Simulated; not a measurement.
# CsF6Tl, BLYP: a self-consistent calculation at fixed positions

Program: an electronic-structure code (development build), plane waves with its own PAW datasets. The cell is a known structure type with other elements put in, at an estimated volume. It was generated, and needn't be a real material.

## Input

Lengths are in Å, energies in eV and positions fractional. Keys for the starting density, mixing and convergence are left out.

```yaml
crystal:
  lattice:
    - [4.004355, 2.311912, 2.785375]
    - [-4.004355, 2.311912, 2.785375]
    - [0.0, -4.623833, 2.785375]
  atoms:
    - { symbol: Cs, position: [0.5, 0.5, 0.5] }
    - { symbol: F, position: [0.716, 0.789, 0.103] }
    - { symbol: F, position: [0.103, 0.716, 0.789] }
    - { symbol: F, position: [0.789, 0.103, 0.716] }
    - { symbol: F, position: [0.284, 0.211, 0.897] }
    - { symbol: F, position: [0.897, 0.284, 0.211] }
    - { symbol: F, position: [0.211, 0.897, 0.284] }
    - { symbol: Tl, position: [0.0, 0.0, 0.0] }
kpoints:
  mp_grid: { grid: [4, 4, 4], shift: [0.0, 0.0, 0.0] }
magnetization:
  spin_polarized: false
scf:
  occupations: { method: fermi_dirac, width: 0.0167 }
  lower_state_search: "off"
hamiltonian:
  pseudopotentials: { kind: paw }
  xc: blyp
basis:
  ecutwfc: 420
```

## Result

- Free energy: -22020.3354 eV per cell, -2752.5419 eV per atom (its zero depends on the PAW datasets)
- Energy extrapolated to zero smearing: -22020.3242 eV per cell
- Valence electrons: 64
- k-points at the start of the run: 14
- Spin: not polarised

Electrons near each atom are the smooth valence density's integral over a sphere (radii in Å: Cs 1.40, F 0.96, Tl 1.40). The spheres may overlap, only waves up to 11 Å⁻¹ are summed, and the values aren't ionic charges.

| Atom | Electrons |
|---|---|
| Cs 1 | 6.66 |
| F 2 | 6.63 |
| F 3 | 6.63 |
| F 4 | 6.63 |
| F 5 | 6.63 |
| F 6 | 6.63 |
| F 7 | 6.63 |
| Tl 8 | 12.01 |

Long-wave Fourier components of the smooth valence density, as its integral over the cell times exp(-iG·r), in electrons:

| h k l | d, Å | Re | Im |
|---|---|---|---|
| 0 0 1 | 5.337 | 14.7 | 0.00 |
| 1 0 0 | 5.337 | 14.7 | 0.00 |
| 0 1 0 | 5.337 | 14.7 | 0.00 |
| 1 -1 0 | 4.004 | 10.0 | 0.00 |
| 1 0 -1 | 4.004 | 10.0 | 0.00 |
| 0 1 -1 | 4.004 | 10.0 | 0.00 |
| 1 0 1 | 3.579 | 14.2 | 0.00 |
| 0 1 1 | 3.579 | 14.2 | 0.00 |
| 1 1 0 | 3.579 | 14.2 | 0.00 |
| 1 -1 1 | 3.203 | 10.6 | 0.00 |
| 1 -1 -1 | 3.203 | 10.6 | 0.00 |
| 1 1 -1 | 3.203 | 10.6 | 0.00 |
| 1 1 1 | 2.785 | -20.6 | 0.00 |
| 0 0 2 | 2.668 | -7.21 | 0.00 |

This state isn't known to be the ground state.
